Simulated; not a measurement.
# Al4Ce2H2, PBE: a self-consistent calculation at fixed positions

Program: an electronic-structure code (development build), plane waves with its own PAW datasets. The cell is a known structure type with other elements put in, at an estimated volume. It was generated, and needn't be a real material.

## Input

Lengths are in Å, energies in eV and positions fractional. Keys for the starting density, mixing and convergence are left out.

```yaml
crystal:
  lattice:
    - [3.95008228, 0.0, 0.0]
    - [1.97504064, -8.0281311, 0.0]
    - [0.0, 0.0, -4.02028567]
  atoms:
    - { symbol: Al, position: [0.459, 0.082, 0.75], spin: 0.0 }
    - { symbol: Al, position: [0.541, 0.918, 0.25], spin: 0.0 }
    - { symbol: Ce, position: [0.099, 0.802, 0.75], spin: 1.0 }
    - { symbol: Ce, position: [0.901, 0.198, 0.25], spin: 1.0 }
    - { symbol: Al, position: [0.754, 0.492, 0.75], spin: 0.0 }
    - { symbol: Al, position: [0.246, 0.508, 0.25], spin: 0.0 }
    - { symbol: H, position: [0.316, 0.368, 0.75], spin: 0.0 }
    - { symbol: H, position: [0.684, 0.632, 0.25], spin: 0.0 }
kpoints:
  mp_grid: { grid: [5, 3, 5], shift: [0.0, 0.5, 0.0] }
magnetization:
  spin_polarized: true
scf:
  occupations: { method: cold, width: 0.0514 }
hamiltonian:
  pseudopotentials: { kind: paw }
  xc: pbe
basis:
  ecutwfc: 420
```

## Result

- Free energy: -15330.8508 eV per cell, -1916.3564 eV per atom (its zero depends on the PAW datasets)
- Energy extrapolated to zero smearing: -15330.8504 eV per cell
- Valence electrons: 38
- k-points at the start of the run: 24
- Spin: collinear
- Total spin moment of the cell: about 0.4 μB

Electrons near each atom are the smooth valence density's integral over a sphere (radii in Å: Al 1.40, Ce 1.40, H 0.66). The spheres may overlap, only waves up to 11 Å⁻¹ are summed, and the values aren't ionic charges. The spin moments are the program's own, from other spheres that don't overlap.

| Atom | Electrons | Spin moment, μB |
|---|---|---|
| Al 1 | 2.48 | 0.00 |
| Al 2 | 2.48 | 0.00 |
| Ce 3 | 9.50 | 0.12 |
| Ce 4 | 9.50 | 0.12 |
| Al 5 | 2.11 | 0.01 |
| Al 6 | 2.11 | 0.01 |
| H 7 | 0.53 | 0.00 |
| H 8 | 0.53 | 0.00 |

Long-wave Fourier components of the smooth valence density, as its integral over the cell times exp(-iG·r), in electrons:

| h k l | d, Å | Re | Im |
|---|---|---|---|
| 0 1 0 | 8.028 | 4.85 | 0.00 |
| 0 2 0 | 4.014 | -7.09 | 0.00 |
| 1 0 0 | 3.836 | 7.79 | 0.00 |
| 1 1 0 | 3.836 | 7.79 | 0.00 |
| 0 1 1 | 3.595 | -9.18 | 0.00 |
| 0 1 -1 | 3.595 | 9.18 | 0.00 |
| 1 2 0 | 3.178 | -2.71 | 0.00 |
| 1 -1 0 | 3.178 | -2.71 | 0.00 |
| 0 2 1 | 2.841 | -5.60 | 0.00 |
| 0 2 -1 | 2.841 | 5.60 | 0.00 |
| 1 0 1 | 2.775 | 5.13 | 0.00 |
| 1 0 -1 | 2.775 | -5.13 | 0.00 |
| 1 1 1 | 2.775 | -5.13 | 0.00 |
| 1 1 -1 | 2.775 | 5.13 | 0.00 |

This state isn't known to be the ground state. An open f shell has many self-consistent states, and a run often ends in a higher one.
